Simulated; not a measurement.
# In4S4, r2SCAN: a self-consistent calculation at fixed positions

Program: an electronic-structure code (development build), plane waves with its own PAW datasets. The cell is a crystal's, with a point defect. It was generated, and needn't be a real material.

## Input

Lengths are in Å, energies in eV and positions fractional. Keys for the starting density, mixing and convergence are left out.

```yaml
crystal:
  lattice:
    - [4.398215, 0.004774, 0.109759]
    - [0.011434, 10.491507, 0.087212]
    - [0.097333, 0.032289, 3.948482]
  atoms:
    - { symbol: In, position: [0.104729, 0.121953, 0.008832] }
    - { symbol: S, position: [0.890175, 0.865468, 0.047717] }
    - { symbol: In, position: [0.589417, 0.371286, 0.457641] }
    - { symbol: In, position: [0.41402, 0.597504, 0.504837] }
    - { symbol: S, position: [0.940791, 0.338715, 0.016945] }
    - { symbol: In, position: [0.034644, 0.673949, 0.037424] }
    - { symbol: S, position: [0.520192, 0.141343, 0.465846] }
    - { symbol: S, position: [0.537232, 0.849793, 0.568817] }
kpoints:
  mp_grid: { grid: [4, 2, 5], shift: [0.0, 0.5, 0.0] }
magnetization:
  spin_polarized: false
scf:
  occupations: { method: cold, width: 0.09 }
  lower_state_search: "off"
hamiltonian:
  pseudopotentials: { kind: paw }
  xc: r2scan
basis:
  ecutwfc: 500
```

## Result

- Free energy: -26069.2925 eV per cell, -3258.6616 eV per atom (its zero depends on the PAW datasets)
- Energy extrapolated to zero smearing: -26069.2942 eV per cell
- Valence electrons: 76
- k-points at the start of the run: 20
- Spin: not polarised

Electrons near each atom are the smooth valence density's integral over a sphere (radii in Å: In 1.40, S 1.32). The spheres may overlap, only waves up to 11 Å⁻¹ are summed, and the values aren't ionic charges.

| Atom | Electrons |
|---|---|
| In 1 | 11.35 |
| S 2 | 5.44 |
| In 3 | 11.69 |
| In 4 | 11.63 |
| S 5 | 5.50 |
| In 6 | 11.83 |
| S 7 | 5.33 |
| S 8 | 5.09 |

Long-wave Fourier components of the smooth valence density, as the integral over the cell of the density times exp(-iG·r), in electrons:

| h k l | d, Å | Re | Im |
|---|---|---|---|
| 0 1 0 | 10.490 | -7.77 | 0.25 |
| 0 2 0 | 5.245 | -7.47 | -9.99 |
| 1 0 0 | 4.394 | -0.49 | -2.45 |
| 1 1 0 | 4.055 | 11.9 | 2.28 |
| 1 -1 0 | 4.051 | 5.19 | -4.17 |
| 0 0 1 | 3.944 | 0.26 | -5.52 |
| 0 1 1 | 3.712 | 10.1 | 4.10 |
| 0 1 -1 | 3.672 | 13.4 | 0.34 |
| 0 3 0 | 3.497 | 5.94 | -3.73 |
| 1 2 0 | 3.371 | -24.7 | -10.1 |
| 1 -2 0 | 3.366 | 11.6 | 6.27 |
| 0 2 1 | 3.178 | -6.99 | -7.47 |
| 0 2 -1 | 3.128 | -6.37 | -9.90 |
| 1 0 1 | 3.010 | 36.1 | -6.39 |

This state isn't known to be the ground state.
